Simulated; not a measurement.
# P2K2, PBE: a self-consistent calculation at fixed positions

Program: an electronic-structure code (development build), plane waves with its own PAW datasets. The cell is a known structure type with other elements put in, then strained and with its atoms displaced. It was generated, and needn't be a real material.

## Input

Lengths are in Å, energies in eV and positions fractional. Keys for the starting density, mixing and convergence are left out.

```yaml
crystal:
  lattice:
    - [3.98148, 2.505889, 0.050079]
    - [3.966052, -2.480449, 0.057223]
    - [1.009159, -2.477608, -8.08067]
  atoms:
    - { symbol: P, position: [0.255612, 0.500003, 0.755515] }
    - { symbol: P, position: [0.746963, 0.517046, 0.249239] }
    - { symbol: K, position: [0.985686, 0.000887, 0.994256] }
    - { symbol: K, position: [0.496517, 0.00571, 0.509675] }
kpoints:
  mp_grid: { grid: [4, 5, 3], shift: [0.0, 0.0, 0.0] }
magnetization:
  spin_polarized: false
scf:
  occupations: { method: fermi_dirac }
  lower_state_search: "off"
hamiltonian:
  pseudopotentials: { kind: paw }
  xc: pbe
basis:
  ecutwfc: 420
```

## Result

- Free energy: -4584.0351 eV per cell, -1146.0088 eV per atom (its zero depends on the PAW datasets)
- Energy extrapolated to zero smearing: -4583.8508 eV per cell
- Valence electrons: 28
- k-points at the start of the run: 31
- Spin: not polarised

Electrons near each atom are the smooth valence density's integral over a sphere (radii in Å: P 1.39, K 1.40). The spheres may overlap, only waves up to 11 Å⁻¹ are summed, and the values aren't ionic charges.

| Atom | Electrons |
|---|---|
| P 1 | 3.94 |
| P 2 | 3.91 |
| K 3 | 7.83 |
| K 4 | 7.82 |

Long-wave Fourier components of the smooth valence density, as its integral over the cell times exp(-iG·r), in electrons:

| h k l | d, Å | Re | Im |
|---|---|---|---|
| 0 0 1 | 8.097 | 0.19 | 0.78 |
| 1 0 0 | 4.154 | -0.19 | 0.42 |
| 0 1 1 | 4.128 | 0.23 | 0.78 |
| 0 0 2 | 4.049 | 6.76 | -0.14 |
| 1 0 -1 | 4.030 | 6.79 | 0.81 |
| 0 1 0 | 4.015 | 6.83 | 0.04 |
| 1 1 0 | 3.949 | -0.17 | 0.63 |
| 1 1 1 | 3.716 | 6.76 | 0.66 |
| 1 0 1 | 3.434 | 15.6 | 0.38 |
| 0 1 2 | 3.413 | 15.5 | -0.87 |
| 1 1 -1 | 3.403 | 15.5 | 0.32 |
| 1 0 -2 | 3.232 | 0.01 | -0.66 |
| 0 1 -1 | 3.230 | -0.28 | -0.34 |
| 1 1 2 | 2.999 | -0.06 | 1.47 |

This state isn't known to be the ground state.
